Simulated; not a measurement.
# Rh4Tb2Ge4, PBE: a self-consistent calculation at fixed positions

Program: an electronic-structure code (development build), plane waves with its own PAW datasets. The cell matches entry 1537995 of the Crystallography Open Database, at 0.993 times its volume per atom.

## Input

Lengths are in Å, energies in eV and positions fractional. Keys for the starting density, mixing and convergence are left out.

```yaml
crystal:
  lattice:
    - [0.0, 0.0, 10.27547808]
    - [4.10420552, 0.0, 0.0]
    - [0.0, 4.10420552, 0.0]
  atoms:
    - { symbol: Rh, position: [0.25, 0.0, 0.5] }
    - { symbol: Rh, position: [0.75, 0.5, 0.0] }
    - { symbol: Rh, position: [0.25, 0.5, 0.0] }
    - { symbol: Rh, position: [0.75, 0.0, 0.5] }
    - { symbol: Tb, position: [0.0, 0.0, 0.0] }
    - { symbol: Tb, position: [0.5, 0.5, 0.5] }
    - { symbol: Ge, position: [0.38, 0.0, 0.0] }
    - { symbol: Ge, position: [0.88, 0.5, 0.5] }
    - { symbol: Ge, position: [0.12, 0.5, 0.5] }
    - { symbol: Ge, position: [0.62, 0.0, 0.0] }
kpoints:
  mp_grid: { grid: [2, 5, 5], shift: [0.0, 0.0, 0.0] }
magnetization:
  spin_polarized: true
scf:
  occupations: { method: fermi_dirac }
hamiltonian:
  pseudopotentials: { kind: paw }
  xc: pbe
basis:
  ecutwfc: 420
```

## Result

- Free energy: -62687.7940 eV per cell, -6268.7794 eV per atom (its zero depends on the PAW datasets)
- Energy extrapolated to zero smearing: -62687.5626 eV per cell
- Valence electrons: 162
- k-points at the start of the run: 12
- Spin: collinear
- Total spin moment of the cell: about 11.7 μB

Electrons near each atom are the smooth valence density's integral over a sphere (radii in Å: Rh 1.40, Tb 1.40, Ge 1.40). The spheres may overlap, only waves up to 11 Å⁻¹ are summed, and the values aren't ionic charges. The spin moments are the program's own, from other spheres that don't overlap.

| Atom | Electrons | Spin moment, μB |
|---|---|---|
| Rh 1 | 16.48 | 0.02 |
| Rh 2 | 16.48 | 0.02 |
| Rh 3 | 16.48 | 0.02 |
| Rh 4 | 16.48 | 0.02 |
| Tb 5 | 16.76 | 5.82 |
| Tb 6 | 16.76 | 5.82 |
| Ge 7 | 13.44 | 0.00 |
| Ge 8 | 13.44 | 0.00 |
| Ge 9 | 13.44 | 0.00 |
| Ge 10 | 13.44 | 0.00 |

Long-wave Fourier components of the smooth valence density, as its integral over the cell times exp(-iG·r), in electrons:

| h k l | d, Å | Re | Im |
|---|---|---|---|
| 2 0 0 | 5.138 | -23.5 | 0.00 |
| 1 0 1 | 3.811 | -4.74 | 0.00 |
| 1 0 -1 | 3.811 | -4.74 | 0.00 |
| 1 1 0 | 3.811 | -4.74 | 0.00 |
| 1 -1 0 | 3.811 | -4.74 | 0.00 |
| 0 1 1 | 2.902 | 18.6 | 0.00 |
| 0 1 -1 | 2.902 | 18.6 | 0.00 |
| 3 0 1 | 2.630 | 43.3 | 0.00 |
| 3 0 -1 | 2.630 | 43.3 | 0.00 |
| 3 1 0 | 2.630 | 43.3 | 0.00 |
| 3 -1 0 | 2.630 | 43.3 | 0.00 |
| 4 0 0 | 2.569 | 21.9 | 0.00 |
| 2 1 1 | 2.527 | 58.2 | 0.00 |
| 2 1 -1 | 2.527 | 58.2 | 0.00 |

This state isn't known to be the ground state. An open f shell has many self-consistent states, and a run often ends in a higher one.
